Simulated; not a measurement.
# ReMgSr2O6, PBE +U: a self-consistent calculation at fixed positions

Program: an electronic-structure code (development build), plane waves with its own PAW datasets. The cell is a known structure type with other elements put in, at an estimated volume. It was generated, and needn't be a real material.

## Input

Lengths are in Å, energies in eV and positions fractional. Keys for the starting density, mixing and convergence are left out.

```yaml
crystal:
  lattice:
    - [0.0, 4.04192755, 4.04192755]
    - [4.04192755, 0.0, 4.04192755]
    - [4.04192755, 4.04192755, 0.0]
  atoms:
    - { symbol: Re, position: [0.0, 0.0, 0.0], spin: 1.0 }
    - { symbol: Mg, position: [0.5, 0.5, 0.5] }
    - { symbol: Sr, position: [0.25, 0.25, 0.25] }
    - { symbol: Sr, position: [0.75, 0.75, 0.75] }
    - { symbol: O, position: [0.759777046, 0.240222954, 0.240222954] }
    - { symbol: O, position: [0.240222954, 0.759777046, 0.759777046] }
    - { symbol: O, position: [0.240222954, 0.759777046, 0.240222954] }
    - { symbol: O, position: [0.759777046, 0.240222954, 0.759777046] }
    - { symbol: O, position: [0.240222954, 0.240222954, 0.759777046] }
    - { symbol: O, position: [0.759777046, 0.759777046, 0.240222954] }
kpoints:
  mp_grid: { grid: [4, 4, 4], shift: [0.0, 0.0, 0.0] }
magnetization:
  spin_polarized: true
scf:
  occupations: { method: fermi_dirac, width: 0.012 }
hamiltonian:
  pseudopotentials: { kind: paw }
  xc: pbe
  hubbard:
    projectors: all-electron-ortho-atomic
    sites: [{ species: Re, l: d, u_eff: 1.67 }]
basis:
  ecutwfc: 420
```

## Result

- Free energy: -23292.6770 eV per cell, -2329.2677 eV per atom (its zero depends on the PAW datasets)
- Energy extrapolated to zero smearing: -23292.6767 eV per cell
- Valence electrons: 81
- k-points at the start of the run: 8
- Spin: collinear
- Total spin moment of the cell: about 1.0 μB

Electrons near each atom are the smooth valence density's integral over a sphere (radii in Å: Re 1.40, Mg 1.40, Sr 1.40, O 0.95). The spheres may overlap, only waves up to 11 Å⁻¹ are summed, and the values aren't ionic charges. The spin moments are the program's own, from other spheres that don't overlap.

| Atom | Electrons | Spin moment, μB |
|---|---|---|
| Re 1 | 14.49 | 0.50 |
| Mg 2 | 9.55 | 0.00 |
| Sr 3 | 7.99 | 0.01 |
| Sr 4 | 7.99 | 0.01 |
| O 5 | 5.71 | 0.01 |
| O 6 | 5.71 | 0.01 |
| O 7 | 5.71 | 0.01 |
| O 8 | 5.71 | 0.01 |
| O 9 | 5.71 | 0.01 |
| O 10 | 5.71 | 0.01 |

Eigenvalues of the Hubbard occupation matrices (spin up; spin down):

- Re 1 5d: 0.43 0.43 0.64 0.64 0.64; 0.38 0.38 0.38 0.42 0.42

Long-wave Fourier components of the smooth valence density, as its integral over the cell times exp(-iG·r), in electrons:

| h k l | d, Å | Re | Im |
|---|---|---|---|
| 0 0 1 | 4.667 | 4.78 | 0.00 |
| 0 1 0 | 4.667 | 4.78 | 0.00 |
| 1 0 0 | 4.667 | 4.78 | 0.00 |
| 1 1 1 | 4.667 | 4.78 | 0.00 |
| 0 1 1 | 4.042 | 16.3 | 0.00 |
| 1 0 1 | 4.042 | 16.3 | 0.00 |
| 1 1 0 | 4.042 | 16.3 | 0.00 |
| 0 1 -1 | 2.858 | 14.6 | 0.00 |
| 1 0 -1 | 2.858 | 14.6 | 0.00 |
| 1 1 2 | 2.858 | 14.6 | 0.00 |
| 1 -1 0 | 2.858 | 14.6 | 0.00 |
| 1 2 1 | 2.858 | 14.6 | 0.00 |
| 2 1 1 | 2.858 | 14.6 | 0.00 |
| 0 1 2 | 2.437 | -0.68 | 0.00 |

This state isn't known to be the ground state.
